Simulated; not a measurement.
# RbBr, r2SCANh: a self-consistent calculation at fixed positions

Program: an electronic-structure code (development build), plane waves with its own PAW datasets. The cell is a known structure type with other elements put in, at an estimated volume. It was generated, and needn't be a real material.

## Input

Lengths are in Å, energies in eV and positions fractional. Keys for the starting density, mixing and convergence are left out.

```yaml
crystal:
  lattice:
    - [4.34967, 0.0, 0.0]
    - [0.0, 4.34967, 0.0]
    - [0.0, 0.0, 4.34967]
  atoms:
    - { symbol: Rb, position: [0.0, 0.0, 0.0] }
    - { symbol: Br, position: [0.5, 0.5, 0.5] }
kpoints:
  mp_grid: { grid: [3, 3, 3], shift: [0, 0, 0] }
magnetization:
  spin_polarized: false
scf:
  occupations: { method: fermi_dirac }
hamiltonian:
  pseudopotentials: { kind: paw }
  xc: r2scanh
basis:
  ecutwfc: 500
```

## Result

The hybrid ran on the mesh above. Its free energy and density were then corrected to a 4×4×4 mesh, by adding the change that an r2SCAN run showed between the two meshes.

- Free energy: -6074.4003 eV per cell, -3037.2001 eV per atom (its zero depends on the PAW datasets)
- Valence electrons: 16
- k-points at the start of the run: 4
- Spin: not polarised

Electrons near each atom are the smooth valence density's integral over a sphere (radii in Å: Rb 1.40, Br 1.40). The spheres may overlap, only waves up to 11 Å⁻¹ are summed, and the values aren't ionic charges.

| Atom | Electrons |
|---|---|
| Rb 1 | 7.43 |
| Br 2 | 6.08 |

Long-wave Fourier components of the smooth valence density, as its integral over the cell times exp(-iG·r), in electrons:

| h k l | d, Å | Re | Im |
|---|---|---|---|
| 0 0 1 | 4.350 | 1.12 | 0.00 |
| 0 1 0 | 4.350 | 1.12 | 0.00 |
| 1 0 0 | 4.350 | 1.12 | 0.00 |
| 0 1 1 | 3.076 | 7.32 | 0.00 |
| 0 1 -1 | 3.076 | 7.32 | 0.00 |
| 1 0 1 | 3.076 | 7.32 | 0.00 |
| 1 0 -1 | 3.076 | 7.32 | 0.00 |
| 1 1 0 | 3.076 | 7.32 | 0.00 |
| 1 -1 0 | 3.076 | 7.32 | 0.00 |
| 1 1 1 | 2.511 | 1.37 | 0.00 |
| 1 1 -1 | 2.511 | 1.37 | 0.00 |
| 1 -1 1 | 2.511 | 1.37 | 0.00 |
| 1 -1 -1 | 2.511 | 1.37 | 0.00 |
| 0 0 2 | 2.175 | 3.42 | 0.00 |

This state isn't known to be the ground state.
